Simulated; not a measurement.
# V2O2Cl2, r2SCAN0: a self-consistent calculation at fixed positions

Program: an electronic-structure code (development build), plane waves with its own PAW datasets. The cell is a known structure type with other elements put in, then strained and with its atoms displaced. It was generated, and needn't be a real material.

## Input

Lengths are in Å, energies in eV and positions fractional. Keys for the starting density, mixing and convergence are left out.

```yaml
crystal:
  lattice:
    - [3.711855, -0.014787, -0.012926]
    - [-0.01324, 3.307484, -0.028292]
    - [-0.028849, -0.070521, 8.431677]
  atoms:
    - { symbol: V, position: [0.26912, 0.256729, 0.132386], spin: 2.0 }
    - { symbol: V, position: [0.70403, 0.740282, 0.886465], spin: -2.0 }
    - { symbol: O, position: [0.29384, 0.691031, 0.956038] }
    - { symbol: O, position: [0.74454, 0.311769, 0.065931] }
    - { symbol: Cl, position: [0.27516, 0.804965, 0.356291] }
    - { symbol: Cl, position: [0.764214, 0.266291, 0.685566] }
kpoints:
  mp_grid: { grid: [5, 5, 2], shift: [0, 0, 0] }
magnetization:
  spin_polarized: true
scf:
  occupations: { method: cold, width: 0.2918 }
hamiltonian:
  pseudopotentials: { kind: paw }
  xc: r2scan0
basis:
  ecutwfc: 500
```

## Result

- Free energy: -9141.3847 eV per cell, -1523.5641 eV per atom (its zero depends on the PAW datasets)
- Energy extrapolated to zero smearing: -9141.3847 eV per cell
- Valence electrons: 52
- k-points at the start of the run: 26
- Spin: collinear
- Total spin moment of the cell: about 0.0 μB

Electrons near each atom are the smooth valence density's integral over a sphere (radii in Å: V 1.40, O 0.95, Cl 1.28). The spheres may overlap, only waves up to 11 Å⁻¹ are summed, and the values aren't ionic charges. The spin moments are the program's own, from other spheres that don't overlap.

| Atom | Electrons | Spin moment, μB |
|---|---|---|
| V 1 | 12.27 | 1.48 |
| V 2 | 13.00 | -1.28 |
| O 3 | 5.92 | 0.01 |
| O 4 | 5.82 | 0.00 |
| Cl 5 | 6.23 | -0.01 |
| Cl 6 | 6.30 | 0.00 |

Long-wave Fourier components of the smooth valence density, as its integral over the cell times exp(-iG·r), in electrons:

| h k l | d, Å | Re | Im |
|---|---|---|---|
| 0 0 1 | 8.431 | 21.5 | -0.91 |
| 0 0 2 | 4.215 | 3.94 | 0.13 |
| 1 0 0 | 3.712 | -5.66 | 0.01 |
| 1 0 -1 | 3.406 | 12.0 | 1.74 |
| 1 0 1 | 3.388 | -19.6 | 1.07 |
| 0 1 0 | 3.307 | -3.55 | -0.19 |
| 0 1 -1 | 3.097 | 3.87 | 1.40 |
| 0 1 1 | 3.061 | -12.8 | -0.94 |
| 0 0 3 | 2.810 | -0.27 | -1.47 |
| 1 0 -2 | 2.795 | 3.16 | 2.21 |
| 1 0 2 | 2.776 | -6.01 | -2.67 |
| 0 1 -2 | 2.624 | 21.7 | 2.38 |
| 0 1 2 | 2.581 | -26.0 | 4.99 |
| 1 -1 0 | 2.479 | 2.33 | 1.30 |

This state isn't known to be the ground state. A hybrid can settle in a wrong state on a partly filled d or f shell, so these values are doubtful.
